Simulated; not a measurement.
# NiO2Ag2, PBE: a self-consistent calculation at fixed positions

Program: an electronic-structure code (development build), plane waves with its own PAW datasets. The cell is strained, with displaced atoms. It was generated, and needn't be a real material.

## Input

Lengths are in Å, energies in eV and positions fractional. Keys for the starting density, mixing and convergence are left out.

```yaml
crystal:
  lattice:
    - [-0.012368, 3.003948, 0.001614]
    - [2.607893, -1.512685, 0.006377]
    - [-0.896267, 1.501098, -8.315614]
  atoms:
    - { symbol: Ni, position: [0.000522, 0.014745, 0.001168] }
    - { symbol: O, position: [0.396628, 0.663392, 0.879509] }
    - { symbol: O, position: [0.610334, 0.351446, 0.12492] }
    - { symbol: Ag, position: [0.797501, 0.228639, 0.635925] }
    - { symbol: Ag, position: [0.223042, 0.788363, 0.361838] }
kpoints:
  mp_grid: { grid: [7, 7, 2], shift: [0.5, 0.0, 0.5] }
magnetization:
  spin_polarized: true
scf:
  occupations: { method: cold, width: 0.0123 }
hamiltonian:
  pseudopotentials: { kind: paw }
  xc: pbe
basis:
  ecutwfc: 420
```

## Result

- Free energy: -22152.6916 eV per cell, -4430.5383 eV per atom (its zero depends on the PAW datasets)
- Energy extrapolated to zero smearing: -22152.6916 eV per cell
- Valence electrons: 68
- k-points at the start of the run: 49
- Spin: collinear
- Total spin moment of the cell: about 0.8 μB

Electrons near each atom are the smooth valence density's integral over a sphere (radii in Å: Ni 1.38, O 0.95, Ag 1.40). The spheres may overlap, only waves up to 11 Å⁻¹ are summed, and the values aren't ionic charges. The spin moments are the program's own, from other spheres that don't overlap.

| Atom | Electrons | Spin moment, μB |
|---|---|---|
| Ni 1 | 18.01 | 0.63 |
| O 2 | 5.55 | 0.04 |
| O 3 | 5.55 | 0.04 |
| Ag 4 | 17.92 | 0.00 |
| Ag 5 | 17.93 | 0.00 |

Long-wave Fourier components of the smooth valence density, as the integral over the cell of the density times exp(-iG·r), in electrons:

| h k l | d, Å | Re | Im |
|---|---|---|---|
| 0 0 1 | 8.314 | 2.16 | -0.41 |
| 0 0 2 | 4.157 | 11.0 | -0.29 |
| 0 0 3 | 2.771 | 27.3 | 0.37 |
| 1 -1 1 | 2.597 | 12.9 | 0.93 |
| 0 1 0 | 2.586 | 12.2 | -1.17 |
| 1 0 0 | 2.579 | 11.4 | -0.24 |
| 1 -1 0 | 2.554 | -8.45 | 1.31 |
| 0 1 -1 | 2.550 | -5.38 | 0.06 |
| 1 0 1 | 2.536 | -8.14 | 1.02 |
| 1 -1 2 | 2.410 | 15.8 | 0.95 |
| 1 0 -1 | 2.397 | 16.7 | -0.76 |
| 0 1 1 | 2.396 | 17.6 | -1.35 |
| 0 1 -2 | 2.312 | 36.2 | -2.29 |
| 1 -1 -1 | 2.311 | 34.2 | 0.96 |

This state isn't known to be the ground state.
